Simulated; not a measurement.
# Al4Tb2Ge2Ni, PBE: a self-consistent calculation at fixed positions

Program: an electronic-structure code (development build), plane waves with its own PAW datasets. The cell is disordered. It was generated, and needn't be a real material.

## Input

Lengths are in Å, energies in eV and positions fractional. Keys for the starting density, mixing and convergence are left out.

```yaml
crystal:
  lattice:
    - [6.327173, 0.335502, -0.947964]
    - [0.119849, 6.654295, 0.833524]
    - [-0.273753, 0.181592, 4.504111]
  atoms:
    - { symbol: Al, position: [0.691944, 0.092337, 0.477683] }
    - { symbol: Al, position: [0.990983, 0.94825, 0.923226] }
    - { symbol: Al, position: [0.650931, 0.587441, 0.106266] }
    - { symbol: Al, position: [0.899348, 0.786766, 0.409827] }
    - { symbol: Tb, position: [0.383572, 0.41662, 0.514187] }
    - { symbol: Tb, position: [0.934465, 0.39013, 0.799637] }
    - { symbol: Ge, position: [0.263164, 0.686187, 0.903406] }
    - { symbol: Ge, position: [0.376057, 0.913602, 0.279476] }
    - { symbol: Ni, position: [0.07111, 0.112186, 0.405346] }
kpoints:
  mp_grid: { grid: [3, 3, 4], shift: [0.5, 0.5, 0.0] }
magnetization:
  spin_polarized: false
scf:
  occupations: { method: fermi_dirac }
  lower_state_search: "off"
hamiltonian:
  pseudopotentials: { kind: paw }
  xc: pbe
basis:
  ecutwfc: 420
```

## Result

- Free energy: -36456.3342 eV per cell, -4050.7038 eV per atom (its zero depends on the PAW datasets)
- Energy extrapolated to zero smearing: -36455.4972 eV per cell
- Valence electrons: 96
- k-points at the start of the run: 19
- Spin: not polarised

Electrons near each atom are the smooth valence density's integral over a sphere (radii in Å: Al 1.40, Tb 1.40, Ge 1.40, Ni 1.38). The spheres may overlap, only waves up to 11 Å⁻¹ are summed, and the values aren't ionic charges.

| Atom | Electrons |
|---|---|
| Al 1 | 2.26 |
| Al 2 | 2.43 |
| Al 3 | 2.13 |
| Al 4 | 2.32 |
| Tb 5 | 16.94 |
| Tb 6 | 16.98 |
| Ge 7 | 13.19 |
| Ge 8 | 12.94 |
| Ni 9 | 17.68 |

Long-wave Fourier components of the smooth valence density, as its integral over the cell times exp(-iG·r), in electrons:

| h k l | d, Å | Re | Im |
|---|---|---|---|
| 0 1 0 | 6.593 | -6.14 | -8.94 |
| 1 0 0 | 6.246 | 9.79 | -28.1 |
| 1 1 0 | 4.747 | 14.0 | -19.5 |
| 0 0 1 | 4.350 | -16.0 | 0.56 |
| 1 -1 0 | 4.348 | -3.42 | 12.7 |
| 1 0 -1 | 3.999 | 12.2 | -3.43 |
| 0 1 1 | 3.969 | -3.14 | -8.46 |
| 1 -1 -1 | 3.594 | -25.5 | 13.8 |
| 0 1 -1 | 3.367 | -9.95 | 45.4 |
| 0 2 0 | 3.296 | 9.14 | 9.97 |
| 1 1 -1 | 3.268 | 8.08 | -1.60 |
| 1 0 1 | 3.254 | -5.22 | 16.9 |
| 1 1 1 | 3.149 | -10.5 | -0.98 |
| 2 0 0 | 3.123 | 8.65 | 21.1 |

This state isn't known to be the ground state.
